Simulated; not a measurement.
# Bi4O8Ho2Br2, r2SCAN: a self-consistent calculation at fixed positions

Program: an electronic-structure code (development build), plane waves with its own PAW datasets. The cell is a stack of two films. It was generated, and needn't be a real material.

## Input

Lengths are in Å, energies in eV and positions fractional. Keys for the starting density, mixing and convergence are left out.

```yaml
crystal:
  lattice:
    - [3.917875, 0.067293, 0.075754]
    - [0.159153, 9.495273, -0.140884]
    - [0.161246, -0.126794, 8.084872]
  atoms:
    - { symbol: Bi, position: [0.099811, 0.623099, 0.117186] }
    - { symbol: Bi, position: [0.114454, 0.169986, 0.118132] }
    - { symbol: O, position: [0.113735, 0.743094, 0.354872] }
    - { symbol: O, position: [0.620014, 0.739329, 0.116119] }
    - { symbol: O, position: [0.104221, 0.046831, 0.358024] }
    - { symbol: O, position: [0.608922, 0.053708, 0.113973] }
    - { symbol: Ho, position: [0.61282, 0.898879, 0.345585] }
    - { symbol: Br, position: [0.617869, 0.396662, 0.349994] }
    - { symbol: Bi, position: [0.445432, 0.452701, 0.830066] }
    - { symbol: Bi, position: [0.428959, 0.992397, 0.834067] }
    - { symbol: O, position: [0.935525, 0.567966, 0.83521] }
    - { symbol: O, position: [0.437067, 0.563151, 0.595739] }
    - { symbol: O, position: [0.92444, 0.884102, 0.830583] }
    - { symbol: O, position: [0.441401, 0.876485, 0.599802] }
    - { symbol: Ho, position: [0.940082, 0.72076, 0.598184] }
    - { symbol: Br, position: [0.947036, 0.230008, 0.603549] }
kpoints:
  mp_grid: { grid: [5, 2, 3], shift: [0.0, 0.0, 0.5] }
magnetization:
  spin_polarized: false
scf:
  occupations: { method: fermi_dirac, width: 0.0874 }
  lower_state_search: standard
hamiltonian:
  pseudopotentials: { kind: paw }
  xc: r2scan
basis:
  ecutwfc: 500
```

## Result

- Free energy: -82437.7044 eV per cell, -5152.3565 eV per atom (its zero depends on the PAW datasets)
- Energy extrapolated to zero smearing: -82437.3988 eV per cell
- Valence electrons: 164
- k-points at the start of the run: 16
- Spin: not polarised

Electrons near each atom are the smooth valence density's integral over a sphere (radii in Å: Bi 1.40, O 0.95, Ho 1.40, Br 1.40). The spheres may overlap, only waves up to 11 Å⁻¹ are summed, and the values aren't ionic charges.

| Atom | Electrons |
|---|---|
| Bi 1 | 12.69 |
| Bi 2 | 12.66 |
| O 3 | 5.74 |
| O 4 | 5.64 |
| O 5 | 5.57 |
| O 6 | 5.68 |
| Ho 7 | 18.90 |
| Br 8 | 5.99 |
| Bi 9 | 12.71 |
| Bi 10 | 12.73 |
| O 11 | 5.68 |
| O 12 | 5.59 |
| O 13 | 5.65 |
| O 14 | 5.73 |
| Ho 15 | 18.94 |
| Br 16 | 5.99 |

Long-wave Fourier components of the smooth valence density, as its integral over the cell times exp(-iG·r), in electrons:

| h k l | d, Å | Re | Im |
|---|---|---|---|
| 0 1 0 | 9.488 | 13.7 | 35.9 |
| 0 0 1 | 8.077 | -4.82 | -0.84 |
| 0 1 -1 | 6.248 | -1.38 | -2.57 |
| 0 1 1 | 6.057 | -7.00 | -35.2 |
| 0 2 0 | 4.744 | 6.27 | -4.21 |
| 0 2 -1 | 4.148 | 21.9 | -28.4 |
| 0 0 2 | 4.039 | -12.1 | -4.03 |
| 0 2 1 | 4.035 | 10.5 | -7.10 |
| 1 0 0 | 3.914 | 0.80 | 1.22 |
| 0 1 -2 | 3.759 | -9.92 | -12.7 |
| 0 1 2 | 3.675 | -0.13 | 14.7 |
| 1 1 0 | 3.663 | -22.1 | 11.9 |
| 1 0 1 | 3.579 | 0.17 | -11.3 |
| 1 -1 0 | 3.574 | 0.41 | -1.10 |

This state isn't known to be the ground state.
